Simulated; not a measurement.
# InYb, r2SCAN: a self-consistent calculation at fixed positions

Program: an electronic-structure code (development build), plane waves with its own PAW datasets. The cell matches entry 1538935 of the Crystallography Open Database, at 0.983 times its volume per atom.

## Input

Lengths are in Å, energies in eV and positions fractional. Keys for the starting density, mixing and convergence are left out.

```yaml
crystal:
  lattice:
    - [3.80651873, 0.0, 0.0]
    - [0.0, 3.80651873, 0.0]
    - [0.0, 0.0, 3.80651873]
  atoms:
    - { symbol: In, position: [0.0, 0.0, 0.0] }
    - { symbol: Yb, position: [0.5, 0.5, 0.5] }
kpoints:
  mp_grid: { grid: [5, 5, 5], shift: [0.5, 0.5, 0.5] }
magnetization:
  spin_polarized: false
scf:
  occupations: { method: fermi_dirac }
  lower_state_search: standard
hamiltonian:
  pseudopotentials: { kind: paw }
  xc: r2scan
basis:
  ecutwfc: 500
```

## Result

- Free energy: -19419.0016 eV per cell, -9709.5008 eV per atom (its zero depends on the PAW datasets)
- Energy extrapolated to zero smearing: -19418.9555 eV per cell
- Valence electrons: 37
- k-points at the start of the run: 10
- Spin: not polarised

Electrons near each atom are the smooth valence density's integral over a sphere (radii in Å: In 1.40, Yb 1.40). The spheres may overlap, only waves up to 11 Å⁻¹ are summed, and the values aren't ionic charges.

| Atom | Electrons |
|---|---|
| In 1 | 11.51 |
| Yb 2 | 21.99 |

Long-wave Fourier components of the smooth valence density, as its integral over the cell times exp(-iG·r), in electrons:

| h k l | d, Å | Re | Im |
|---|---|---|---|
| 0 0 1 | 3.807 | -9.39 | 0.00 |
| 0 1 0 | 3.807 | -9.39 | 0.00 |
| 1 0 0 | 3.807 | -9.39 | 0.00 |
| 0 1 1 | 2.692 | 22.1 | 0.00 |
| 0 1 -1 | 2.692 | 22.1 | 0.00 |
| 1 0 1 | 2.692 | 22.1 | 0.00 |
| 1 0 -1 | 2.692 | 22.1 | 0.00 |
| 1 1 0 | 2.692 | 22.1 | 0.00 |
| 1 -1 0 | 2.692 | 22.1 | 0.00 |
| 1 1 1 | 2.198 | -7.88 | 0.00 |
| 1 1 -1 | 2.198 | -7.88 | 0.00 |
| 1 -1 1 | 2.198 | -7.88 | 0.00 |
| 1 -1 -1 | 2.198 | -7.88 | 0.00 |
| 0 0 2 | 1.903 | 15.7 | 0.00 |

This state isn't known to be the ground state.
